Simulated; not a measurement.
# Bi4La2Au2, a composed functional: a self-consistent calculation at fixed positions

Program: an electronic-structure code (development build), plane waves with its own PAW datasets. The cell is strained, with displaced atoms. It was generated, and needn't be a real material.

## Input

Lengths are in Å, energies in eV and positions fractional. Keys for the starting density, mixing and convergence are left out.

```yaml
crystal:
  lattice:
    - [4.515364, 0.07857, 0.044937]
    - [0.07857, 4.729527, 0.061861]
    - [0.096582, 0.132954, 9.683377]
  atoms:
    - { symbol: Bi, position: [0.273217, 0.242165, 0.822179] }
    - { symbol: Bi, position: [0.751947, 0.751778, 0.179274] }
    - { symbol: La, position: [0.758339, 0.74087, 0.754467] }
    - { symbol: La, position: [0.270599, 0.237657, 0.23024] }
    - { symbol: Bi, position: [0.741343, 0.250125, 0.50123] }
    - { symbol: Bi, position: [0.253544, 0.752964, 0.5007] }
    - { symbol: Au, position: [0.733686, 0.239039, 0.993006] }
    - { symbol: Au, position: [0.26678, 0.73525, 1.8e-05] }
kpoints:
  mp_grid: { grid: [4, 4, 2], shift: [0.5, 0.0, 0.5] }
magnetization:
  spin_polarized: false
scf:
  occupations: { method: fermi_dirac }
  lower_state_search: "off"
hamiltonian:
  pseudopotentials: { kind: paw }
  xc:
    exchange: { pbe: { weight: 1.0, kappa: 0.839, mu: 0.1444 } }
    correlation: pbesol
basis:
  ecutwfc: 420
```

## Result

- Free energy: -87582.1704 eV per cell, -10947.7713 eV per atom (its zero depends on the PAW datasets)
- Energy extrapolated to zero smearing: -87582.1178 eV per cell
- Valence electrons: 120
- k-points at the start of the run: 16
- Spin: not polarised

Electrons near each atom are the smooth valence density's integral over a sphere (radii in Å: Bi 1.40, La 1.40, Au 1.40). The spheres may overlap, only waves up to 11 Å⁻¹ are summed, and the values aren't ionic charges.

| Atom | Electrons |
|---|---|
| Bi 1 | 13.01 |
| Bi 2 | 12.98 |
| La 3 | 8.27 |
| La 4 | 8.27 |
| Bi 5 | 12.90 |
| Bi 6 | 12.91 |
| Au 7 | 17.97 |
| Au 8 | 17.94 |

Long-wave Fourier components of the smooth valence density, as its integral over the cell times exp(-iG·r), in electrons:

| h k l | d, Å | Re | Im |
|---|---|---|---|
| 0 0 1 | 9.680 | 21.8 | 0.97 |
| 0 0 2 | 4.840 | 25.7 | -0.15 |
| 0 1 0 | 4.726 | 0.66 | 0.00 |
| 1 0 0 | 4.513 | -5.98 | 0.16 |
| 0 1 1 | 4.292 | 6.95 | -1.17 |
| 0 1 -1 | 4.204 | -7.39 | -0.25 |
| 1 0 1 | 4.121 | 2.88 | -1.05 |
| 1 0 -1 | 4.060 | -8.72 | -0.19 |
| 0 1 2 | 3.427 | 13.1 | -0.01 |
| 0 1 -2 | 3.338 | -13.9 | -0.49 |
| 1 0 2 | 3.333 | 8.90 | -1.44 |
| 1 1 0 | 3.320 | 16.0 | 3.40 |
| 1 0 -2 | 3.269 | -13.2 | 0.62 |
| 0 0 3 | 3.227 | -10.8 | 1.87 |

This state isn't known to be the ground state.
